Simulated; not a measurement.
# DyAg2I, PBE: a self-consistent calculation at fixed positions

Program: an electronic-structure code (development build), plane waves with its own PAW datasets. The cell is a known structure type with other elements put in, then strained and with its atoms displaced. It was generated, and needn't be a real material.

## Input

Lengths are in Å, energies in eV and positions fractional. Keys for the starting density, mixing and convergence are left out.

```yaml
crystal:
  lattice:
    - [-0.016427, 3.644929, 3.688144]
    - [3.617789, -0.034402, 3.706119]
    - [3.567105, 3.61222, 0.016282]
  atoms:
    - { symbol: Dy, position: [0.972805, 0.074099, 0.985354] }
    - { symbol: Ag, position: [0.248577, 0.181004, 0.27201] }
    - { symbol: Ag, position: [0.747136, 0.80522, 0.799239] }
    - { symbol: I, position: [0.515183, 0.547781, 0.505624] }
kpoints:
  mp_grid: { grid: [4, 4, 4], shift: [0.0, 0.0, 0.5] }
magnetization:
  spin_polarized: false
scf:
  occupations: { method: fermi_dirac }
  lower_state_search: "off"
hamiltonian:
  pseudopotentials: { kind: paw }
  xc: pbe
basis:
  ecutwfc: 420
```

## Result

- Free energy: -33295.5008 eV per cell, -8323.8752 eV per atom (its zero depends on the PAW datasets)
- Energy extrapolated to zero smearing: -33295.0947 eV per cell
- Valence electrons: 75
- k-points at the start of the run: 32
- Spin: not polarised

Electrons near each atom are the smooth valence density's integral over a sphere (radii in Å: Dy 1.40, Ag 1.40, I 1.40). The spheres may overlap, only waves up to 11 Å⁻¹ are summed, and the values aren't ionic charges.

| Atom | Electrons |
|---|---|
| Dy 1 | 17.91 |
| Ag 2 | 18.13 |
| Ag 3 | 18.09 |
| I 4 | 15.05 |

Long-wave Fourier components of the smooth valence density, as its integral over the cell times exp(-iG·r), in electrons:

| h k l | d, Å | Re | Im |
|---|---|---|---|
| 0 1 0 | 4.248 | 13.2 | -2.67 |
| 1 0 0 | 4.221 | 2.37 | 3.84 |
| 1 1 1 | 4.194 | -10.2 | 4.51 |
| 0 0 1 | 4.170 | 5.14 | 1.30 |
| 1 1 0 | 3.689 | -1.96 | -10.2 |
| 1 0 1 | 3.645 | -2.48 | 8.16 |
| 0 1 1 | 3.600 | -0.67 | -4.45 |
| 0 1 -1 | 2.593 | 38.8 | -2.71 |
| 2 1 1 | 2.592 | 38.6 | -7.82 |
| 1 2 1 | 2.589 | 29.9 | -14.7 |
| 1 -1 0 | 2.586 | 38.3 | 7.94 |
| 1 0 -1 | 2.564 | 41.4 | 5.56 |
| 1 1 2 | 2.538 | 36.0 | -12.2 |
| 1 2 0 | 2.227 | -11.9 | -3.45 |

This state isn't known to be the ground state.
